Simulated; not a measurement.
# H4K2, r2SCAN: a self-consistent calculation at fixed positions

Program: an electronic-structure code (development build), plane waves with its own PAW datasets. The cell is a known structure type with other elements put in, then strained and with its atoms displaced. It was generated, and needn't be a real material.

## Input

Lengths are in Å, energies in eV and positions fractional. Keys for the starting density, mixing and convergence are left out.

```yaml
crystal:
  lattice:
    - [0.057454, 3.836558, 3.659679]
    - [3.836138, 0.0667, 3.650433]
    - [3.769864, 3.761037, 0.132975]
  atoms:
    - { symbol: H, position: [0.645919, 0.610767, 0.607908] }
    - { symbol: H, position: [0.13513, 0.591158, 0.638571] }
    - { symbol: H, position: [0.63315, 0.584104, 0.15916] }
    - { symbol: H, position: [0.604565, 0.121752, 0.613195] }
    - { symbol: K, position: [0.968493, 0.031084, 0.976326] }
    - { symbol: K, position: [0.248436, 0.235482, 0.29852] }
kpoints:
  mp_grid: { grid: [4, 4, 4], shift: [0.0, 0.5, 0.0] }
magnetization:
  spin_polarized: false
scf:
  occupations: { method: fermi_dirac }
  lower_state_search: "off"
hamiltonian:
  pseudopotentials: { kind: paw }
  xc: r2scan
basis:
  ecutwfc: 500
```

## Result

- Free energy: -3143.8363 eV per cell, -523.9727 eV per atom (its zero depends on the PAW datasets)
- Energy extrapolated to zero smearing: -3143.7498 eV per cell
- Valence electrons: 22
- k-points at the start of the run: 32
- Spin: not polarised

Electrons near each atom are the smooth valence density's integral over a sphere (radii in Å: H 0.66, K 1.40). The spheres may overlap, only waves up to 11 Å⁻¹ are summed, and the values aren't ionic charges.

| Atom | Electrons |
|---|---|
| H 1 | 0.53 |
| H 2 | 0.51 |
| H 3 | 0.48 |
| H 4 | 0.51 |
| K 5 | 7.83 |
| K 6 | 7.83 |

Long-wave Fourier components of the smooth valence density, as its integral over the cell times exp(-iG·r), in electrons:

| h k l | d, Å | Re | Im |
|---|---|---|---|
| 1 1 1 | 4.381 | 6.63 | 5.92 |
| 1 0 0 | 4.289 | 5.08 | -3.83 |
| 0 1 0 | 4.274 | 5.24 | -6.69 |
| 0 0 1 | 4.171 | 2.80 | -3.91 |
| 0 1 1 | 3.773 | 0.25 | 0.94 |
| 1 0 1 | 3.763 | 0.48 | 3.71 |
| 1 1 0 | 3.585 | -0.20 | -0.58 |
| 1 -1 0 | 2.669 | 8.59 | 1.13 |
| 1 1 2 | 2.660 | 8.16 | -0.66 |
| 2 1 1 | 2.647 | 8.48 | 0.90 |
| 1 2 1 | 2.644 | 8.82 | -0.62 |
| 1 0 -1 | 2.556 | 8.37 | 1.31 |
| 0 1 -1 | 2.547 | 8.06 | 0.16 |
| 1 2 2 | 2.292 | 3.02 | -3.49 |

This state isn't known to be the ground state.
